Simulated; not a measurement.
# TaGa3, a composed functional: a self-consistent calculation at fixed positions

Program: an electronic-structure code (development build), plane waves with its own PAW datasets. The cell is strained, with displaced atoms. It was generated, and needn't be a real material.

## Input

Lengths are in Å, energies in eV and positions fractional. Keys for the starting density, mixing and convergence are left out.

```yaml
crystal:
  lattice:
    - [-0.012567, 3.83928, -0.017564]
    - [3.84702, -0.012567, 0.003119]
    - [1.91365, 1.933493, -4.400663]
  atoms:
    - { symbol: Ta, position: [0.98955, 0.014976, 0.012347] }
    - { symbol: Ga, position: [0.753967, 0.244807, 0.503706] }
    - { symbol: Ga, position: [0.262962, 0.738813, 0.494431] }
    - { symbol: Ga, position: [0.535746, 0.486919, 0.993017] }
kpoints:
  mp_grid: { grid: [3, 3, 3], shift: [0, 0, 0] }
magnetization:
  spin_polarized: false
scf:
  occupations: { method: cold, width: 0.1966 }
hamiltonian:
  pseudopotentials: { kind: paw }
  xc:
    exchange: hjs_pbesol
    correlation: pbesol
    exx: { coeff: 0.268, omega: 0.292 }
basis:
  ecutwfc: 420
```

## Result

The hybrid ran on the mesh above. Its free energy and density were then corrected to a 5×5×4 mesh, by adding the change that a PBEsol run showed between the two meshes.

- Free energy: -21110.0361 eV per cell, -5277.5090 eV per atom (its zero depends on the PAW datasets)
- Valence electrons: 52
- k-points at the start of the run: 14
- Spin: not polarised

Electrons near each atom are the smooth valence density's integral over a sphere (radii in Å: Ta 1.40, Ga 1.40). The spheres may overlap, only waves up to 11 Å⁻¹ are summed, and the values aren't ionic charges.

| Atom | Electrons |
|---|---|
| Ta 1 | 11.21 |
| Ga 2 | 12.16 |
| Ga 3 | 12.17 |
| Ga 4 | 12.27 |

Long-wave Fourier components of the smooth valence density, as its integral over the cell times exp(-iG·r), in electrons:

| h k l | d, Å | Re | Im |
|---|---|---|---|
| 0 0 1 | 4.393 | -1.58 | -0.39 |
| 1 0 1 | 3.530 | -1.90 | 1.70 |
| 0 1 0 | 3.526 | -2.42 | -1.59 |
| 0 1 1 | 3.522 | -1.15 | -2.55 |
| 1 0 0 | 3.506 | -2.39 | 2.76 |
| 1 -1 0 | 2.726 | -3.21 | 0.15 |
| 1 1 1 | 2.709 | -2.92 | -1.53 |
| 1 0 2 | 2.339 | -2.83 | 0.66 |
| 0 1 -1 | 2.332 | -3.51 | -0.39 |
| 0 1 2 | 2.329 | -4.60 | -2.50 |
| 1 -1 1 | 2.325 | 27.4 | -3.18 |
| 1 0 -1 | 2.318 | -2.26 | 2.65 |
| 1 1 2 | 2.311 | 27.5 | -1.07 |
| 1 -1 -1 | 2.309 | 26.8 | -3.31 |

This state isn't known to be the ground state.
